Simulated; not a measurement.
# Eu2Mo2Cl8, PBE: a self-consistent calculation at fixed positions

Program: an electronic-structure code (development build), plane waves with its own PAW datasets. The cell is a known structure type with other elements put in, then strained and with its atoms displaced. It was generated, and needn't be a real material.

## Input

Lengths are in Å, energies in eV and positions fractional. Keys for the starting density, mixing and convergence are left out.

```yaml
crystal:
  lattice:
    - [0.010614, 6.635531, -0.00335]
    - [6.656472, 0.010614, 0.019134]
    - [3.312236, 3.326803, -7.391334]
  atoms:
    - { symbol: Eu, position: [0.866364, 0.619591, 0.755869] }
    - { symbol: Eu, position: [0.132196, 0.377035, 0.242621] }
    - { symbol: Mo, position: [0.369189, 0.120413, 0.752324] }
    - { symbol: Mo, position: [0.630484, 0.875322, 0.243512] }
    - { symbol: Cl, position: [0.220089, 0.337215, 0.593605] }
    - { symbol: Cl, position: [0.841415, 0.192617, 0.08408] }
    - { symbol: Cl, position: [0.691496, 0.06855, 0.593176] }
    - { symbol: Cl, position: [0.57488, 0.711573, 0.085561] }
    - { symbol: Cl, position: [0.775465, 0.65862, 0.411927] }
    - { symbol: Cl, position: [0.151572, 0.800546, 0.914507] }
    - { symbol: Cl, position: [0.312908, 0.929389, 0.414449] }
    - { symbol: Cl, position: [0.429665, 0.284848, 0.910603] }
kpoints:
  mp_grid: { grid: [3, 3, 3], shift: [0.0, 0.5, 0.0] }
magnetization:
  spin_polarized: false
scf:
  occupations: { method: fermi_dirac }
  lower_state_search: "off"
hamiltonian:
  pseudopotentials: { kind: paw }
  xc: pbe
basis:
  ecutwfc: 420
```

## Result

- Free energy: -36076.2836 eV per cell, -3006.3570 eV per atom (its zero depends on the PAW datasets)
- Energy extrapolated to zero smearing: -36075.2728 eV per cell
- Valence electrons: 118
- k-points at the start of the run: 14
- Spin: not polarised

Electrons near each atom are the smooth valence density's integral over a sphere (radii in Å: Eu 1.40, Mo 1.40, Cl 1.28). The spheres may overlap, only waves up to 11 Å⁻¹ are summed, and the values aren't ionic charges.

| Atom | Electrons |
|---|---|
| Eu 1 | 14.68 |
| Eu 2 | 14.68 |
| Mo 3 | 13.35 |
| Mo 4 | 13.35 |
| Cl 5 | 6.43 |
| Cl 6 | 6.40 |
| Cl 7 | 6.38 |
| Cl 8 | 6.39 |
| Cl 9 | 6.40 |
| Cl 10 | 6.37 |
| Cl 11 | 6.36 |
| Cl 12 | 6.37 |

Long-wave Fourier components of the smooth valence density, as its integral over the cell times exp(-iG·r), in electrons:

| h k l | d, Å | Re | Im |
|---|---|---|---|
| 0 0 1 | 7.399 | 2.27 | 0.64 |
| 0 1 0 | 6.084 | 2.17 | 0.06 |
| 0 1 1 | 6.058 | 2.29 | 0.22 |
| 1 0 1 | 6.057 | 3.51 | 0.41 |
| 1 0 0 | 6.052 | -3.49 | 0.46 |
| 1 1 1 | 4.707 | 1.31 | 0.58 |
| 1 -1 0 | 4.692 | 1.66 | -0.03 |
| 1 1 0 | 3.978 | -44.2 | -0.47 |
| 0 1 -1 | 3.974 | -6.54 | -0.07 |
| 1 -1 1 | 3.971 | 44.1 | -0.10 |
| 1 1 2 | 3.965 | 44.5 | 0.81 |
| 1 0 2 | 3.961 | 4.62 | 0.20 |
| 1 0 -1 | 3.957 | -3.98 | 0.30 |
| 1 -1 -1 | 3.954 | -43.5 | 0.72 |

This state isn't known to be the ground state.
